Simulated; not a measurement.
# IrO5Ca, a composed functional: a self-consistent calculation at fixed positions

Program: an electronic-structure code (development build), plane waves with its own PAW datasets. The system is an isolated atom, molecule or cluster in a periodic box.

## Input

Lengths are in Å, energies in eV and positions fractional. Keys for the starting density, mixing and convergence are left out.

```yaml
crystal:
  lattice:
    - [14.412155, 0.0, 0.0]
    - [0.0, 14.412155, 0.0]
    - [0.0, 0.0, 14.412155]
  atoms:
    - { symbol: Ir, position: [0.632188362, 0.5, 0.5] }
    - { symbol: O, position: [0.5, 0.5, 0.5] }
    - { symbol: O, position: [0.632188362, 0.367811638, 0.5] }
    - { symbol: O, position: [0.632188362, 0.632188362, 0.5] }
    - { symbol: O, position: [0.632188362, 0.5, 0.367811638] }
    - { symbol: O, position: [0.632188362, 0.5, 0.632188362] }
    - { symbol: Ca, position: [0.348034531, 0.5, 0.5] }
kpoints:
  mp_grid: { grid: [1, 1, 1], shift: [0.0, 0.0, 0.0] }
magnetization:
  spin_polarized: false
scf:
  occupations: { method: fermi_dirac }
  lower_state_search: "off"
hamiltonian:
  pseudopotentials: { kind: paw }
  xc:
    exchange: { pbe: { weight: 1.0, kappa: 0.648, mu: 0.1265 } }
    correlation: pbesol
basis:
  ecutwfc: 420
```

## Result

- Free energy: -16385.0903 eV per cell, -2340.7272 eV per atom (its zero depends on the PAW datasets)
- Energy extrapolated to zero smearing: -16384.9275 eV per cell
- Valence electrons: 57
- k-points at the start of the run: 1
- Spin: not polarised

Electrons near each atom are the smooth valence density's integral over a sphere (radii in Å: Ir 1.40, O 0.95, Ca 1.40). The spheres may overlap, only waves up to 11 Å⁻¹ are summed, and the values aren't ionic charges.

| Atom | Electrons |
|---|---|
| Ir 1 | 16.61 |
| O 2 | 5.58 |
| O 3 | 5.44 |
| O 4 | 5.44 |
| O 5 | 5.44 |
| O 6 | 5.44 |
| Ca 7 | 8.33 |

Long-wave Fourier components of the smooth valence density, as its integral over the cell times exp(-iG·r), in electrons:

| h k l | d, Å | Re | Im |
|---|---|---|---|
| 0 0 1 | 14.412 | -51.7 | 0.00 |
| 0 1 0 | 14.412 | -51.7 | 0.00 |
| 1 0 0 | 14.412 | -38.9 | 23.0 |
| 0 1 1 | 10.191 | 46.6 | 0.00 |
| 0 1 -1 | 10.191 | 46.6 | 0.00 |
| 1 0 1 | 10.191 | 35.4 | -19.5 |
| 1 0 -1 | 10.191 | 35.4 | -19.5 |
| 1 1 0 | 10.191 | 35.4 | -19.5 |
| 1 -1 0 | 10.191 | 35.4 | -19.5 |
| 1 1 1 | 8.321 | -32.0 | 16.2 |
| 1 1 -1 | 8.321 | -32.0 | 16.2 |
| 1 -1 1 | 8.321 | -32.0 | 16.2 |
| 1 -1 -1 | 8.321 | -32.0 | 16.2 |
| 0 0 2 | 7.206 | 39.5 | 0.00 |

This state isn't known to be the ground state.
